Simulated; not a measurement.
# Ce2P4O11H4, PBE: a self-consistent calculation at fixed positions

Program: an electronic-structure code (development build), plane waves with its own PAW datasets. The cell is a crystal's, with a point defect. It was generated, and needn't be a real material.

## Input

Lengths are in Å, energies in eV and positions fractional. Keys for the starting density, mixing and convergence are left out.

```yaml
crystal:
  lattice:
    - [2.951416, 5.007019, 0.005344]
    - [-2.867496, 4.958567, 0.005964]
    - [-0.001224, 0.012884, 11.495224]
  atoms:
    - { symbol: Ce, position: [0.990452, 0.017642, 0.250247], spin: 1.0 }
    - { symbol: Ce, position: [0.001226, 0.002786, 0.756886], spin: 1.0 }
    - { symbol: P, position: [0.661344, 0.688447, 0.099805] }
    - { symbol: P, position: [0.674592, 0.669692, 0.592557] }
    - { symbol: P, position: [0.328564, 0.330612, 0.404872] }
    - { symbol: P, position: [0.326004, 0.331846, 0.910068] }
    - { symbol: O, position: [0.789804, 0.805726, 0.146557] }
    - { symbol: O, position: [0.802787, 0.814327, 0.636665] }
    - { symbol: O, position: [0.378044, 0.795943, 0.138579] }
    - { symbol: O, position: [0.367453, 0.799425, 0.636448] }
    - { symbol: O, position: [0.828062, 0.363315, 0.141344] }
    - { symbol: O, position: [0.82836, 0.356515, 0.637087] }
    - { symbol: O, position: [0.62232, 0.160901, 0.358846] }
    - { symbol: O, position: [0.621698, 0.181061, 0.854039] }
    - { symbol: O, position: [0.171564, 0.190475, 0.358757] }
    - { symbol: O, position: [0.163721, 0.209116, 0.869637] }
    - { symbol: O, position: [0.162931, 0.636554, 0.869809] }
    - { symbol: H, position: [0.681822, 0.66275, 0.465863] }
    - { symbol: H, position: [0.67696, 0.663972, 0.97199] }
    - { symbol: H, position: [0.309498, 0.332862, 0.043141] }
    - { symbol: H, position: [0.339901, 0.333264, 0.524749] }
kpoints:
  mp_grid: { grid: [4, 4, 2], shift: [0.5, 0.5, 0.0] }
magnetization:
  spin_polarized: true
scf:
  occupations: { method: fermi_dirac, width: 0.0725 }
hamiltonian:
  pseudopotentials: { kind: paw }
  xc: pbe
basis:
  ecutwfc: 420
```

## Result

- Free energy: -22491.2815 eV per cell, -1071.0134 eV per atom (its zero depends on the PAW datasets)
- Energy extrapolated to zero smearing: -22491.2381 eV per cell
- Valence electrons: 114
- k-points at the start of the run: 16
- Spin: collinear
- Total spin moment of the cell: about -0.1 μB

Electrons near each atom are the smooth valence density's integral over a sphere (radii in Å: Ce 1.40, P 1.39, O 0.95, H 0.66). The spheres may overlap, only waves up to 11 Å⁻¹ are summed, and the values aren't ionic charges. The spin moments are the program's own, from other spheres that don't overlap.

| Atom | Electrons | Spin moment, μB |
|---|---|---|
| Ce 1 | 9.38 | 0.10 |
| Ce 2 | 9.32 | 0.05 |
| P 3 | 9.23 | 0.00 |
| P 4 | 8.08 | 0.00 |
| P 5 | 6.79 | -0.01 |
| P 6 | 7.98 | 0.00 |
| O 7 | 6.13 | 0.00 |
| O 8 | 5.96 | 0.00 |
| O 9 | 5.90 | 0.00 |
| O 10 | 5.76 | 0.00 |
| O 11 | 5.77 | 0.00 |
| O 12 | 5.77 | 0.00 |
| O 13 | 5.81 | -0.03 |
| O 14 | 5.78 | 0.00 |
| O 15 | 5.85 | -0.02 |
| O 16 | 5.92 | 0.00 |
| O 17 | 5.82 | 0.00 |
| H 18 | 0.72 | 0.00 |
| H 19 | 0.71 | 0.00 |
| H 20 | 0.67 | 0.00 |
| H 21 | 0.77 | -0.01 |

Long-wave Fourier components of the smooth valence density, as its integral over the cell times exp(-iG·r), in electrons:

| h k l | d, Å | Re | Im |
|---|---|---|---|
| 0 0 1 | 11.495 | 4.14 | 3.37 |
| 0 0 2 | 5.748 | -19.4 | -4.92 |
| 1 0 0 | 5.061 | 9.55 | 6.03 |
| 0 1 0 | 4.988 | 13.6 | -4.57 |
| 1 1 0 | 4.982 | 5.16 | -5.82 |
| 1 0 1 | 4.634 | 6.01 | -0.91 |
| 1 0 -1 | 4.631 | -1.81 | -6.42 |
| 0 1 1 | 4.578 | -5.92 | -0.67 |
| 1 1 1 | 4.575 | -3.91 | 5.30 |
| 0 1 -1 | 4.574 | 0.11 | 5.45 |
| 1 1 -1 | 4.568 | 5.59 | -0.07 |
| 0 0 3 | 3.832 | -5.20 | 4.90 |
| 1 0 2 | 3.800 | 9.18 | -2.44 |
| 1 0 -2 | 3.797 | -38.6 | -3.78 |

This state isn't known to be the ground state. An open f shell has many self-consistent states, and a run often ends in a higher one.
